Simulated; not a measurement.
# Ir4Y2Si4P2Sc2, r2SCAN: a self-consistent calculation at fixed positions

Program: an electronic-structure code (development build), plane waves with its own PAW datasets. The cell is a stack of two films. It was generated, and needn't be a real material.

## Input

Lengths are in Å, energies in eV and positions fractional. Keys for the starting density, mixing and convergence are left out.

```yaml
crystal:
  lattice:
    - [3.974588, 0.009892, -0.002035]
    - [-0.009892, -3.957912, -0.010855]
    - [-0.008455, 0.045098, 16.45535]
  atoms:
    - { symbol: Ir, position: [0.931305, 0.305478, 0.362999] }
    - { symbol: Ir, position: [0.404046, 0.824962, 0.360222] }
    - { symbol: Ir, position: [0.924219, 0.80665, 0.118955] }
    - { symbol: Ir, position: [0.421178, 0.303628, 0.608209] }
    - { symbol: "Y", position: [0.924117, 0.819246, 0.537137] }
    - { symbol: "Y", position: [0.407801, 0.284018, 0.204257] }
    - { symbol: Si, position: [0.918226, 0.289752, 0.033937] }
    - { symbol: Si, position: [0.423763, 0.807438, 0.046583] }
    - { symbol: Si, position: [0.900763, 0.791793, 0.275259] }
    - { symbol: Si, position: [0.392155, 0.305778, 0.448331] }
    - { symbol: P, position: [0.347328, 0.134426, 0.743396] }
    - { symbol: P, position: [0.849126, 0.640383, 0.900074] }
    - { symbol: Sc, position: [0.8473, 0.662497, 0.75249] }
    - { symbol: Sc, position: [0.369012, 0.162511, 0.898618] }
kpoints:
  mp_grid: { grid: [5, 5, 2], shift: [0.0, 0.5, 0.5] }
magnetization:
  spin_polarized: false
scf:
  occupations: { method: methfessel_paxton, width: 0.0919 }
  lower_state_search: "off"
hamiltonian:
  pseudopotentials: { kind: paw }
  xc: r2scan
basis:
  ecutwfc: 500
```

## Result

- Free energy: -63882.7722 eV per cell, -4563.0552 eV per atom (its zero depends on the PAW datasets)
- Energy extrapolated to zero smearing: -63882.7720 eV per cell
- Valence electrons: 138
- k-points at the start of the run: 25
- Spin: not polarised

Electrons near each atom are the smooth valence density's integral over a sphere (radii in Å: Ir 1.40, Y 1.40, Si 1.40, P 1.39, Sc 1.40). The spheres may overlap, only waves up to 11 Å⁻¹ are summed, and the values aren't ionic charges.

| Atom | Electrons |
|---|---|
| Ir 1 | 16.28 |
| Ir 2 | 16.27 |
| Ir 3 | 16.46 |
| Ir 4 | 15.97 |
| Y 5 | 8.77 |
| Y 6 | 8.85 |
| Si 7 | 3.48 |
| Si 8 | 3.68 |
| Si 9 | 3.94 |
| Si 10 | 3.89 |
| P 11 | 4.75 |
| P 12 | 4.62 |
| Sc 13 | 9.48 |
| Sc 14 | 9.53 |

Long-wave Fourier components of the smooth valence density, as its integral over the cell times exp(-iG·r), in electrons:

| h k l | d, Å | Re | Im |
|---|---|---|---|
| 0 0 1 | 16.455 | -13.9 | -16.2 |
| 0 0 2 | 8.228 | -5.01 | 3.83 |
| 0 0 3 | 5.485 | 8.93 | -6.27 |
| 0 0 4 | 4.114 | -34.9 | -11.4 |
| 1 0 0 | 3.974 | 0.67 | -2.12 |
| 0 1 0 | 3.958 | 3.22 | -1.15 |
| 1 0 -1 | 3.864 | 6.17 | 12.7 |
| 1 0 1 | 3.862 | 7.20 | -4.18 |
| 0 1 -1 | 3.853 | -1.93 | 14.0 |
| 0 1 1 | 3.843 | 11.4 | 2.53 |
| 1 0 -2 | 3.580 | -1.69 | 0.87 |
| 1 0 2 | 3.577 | 6.26 | -3.31 |
| 0 1 -2 | 3.574 | 0.29 | -1.81 |
| 0 1 2 | 3.559 | 8.83 | 2.06 |

This state isn't known to be the ground state.
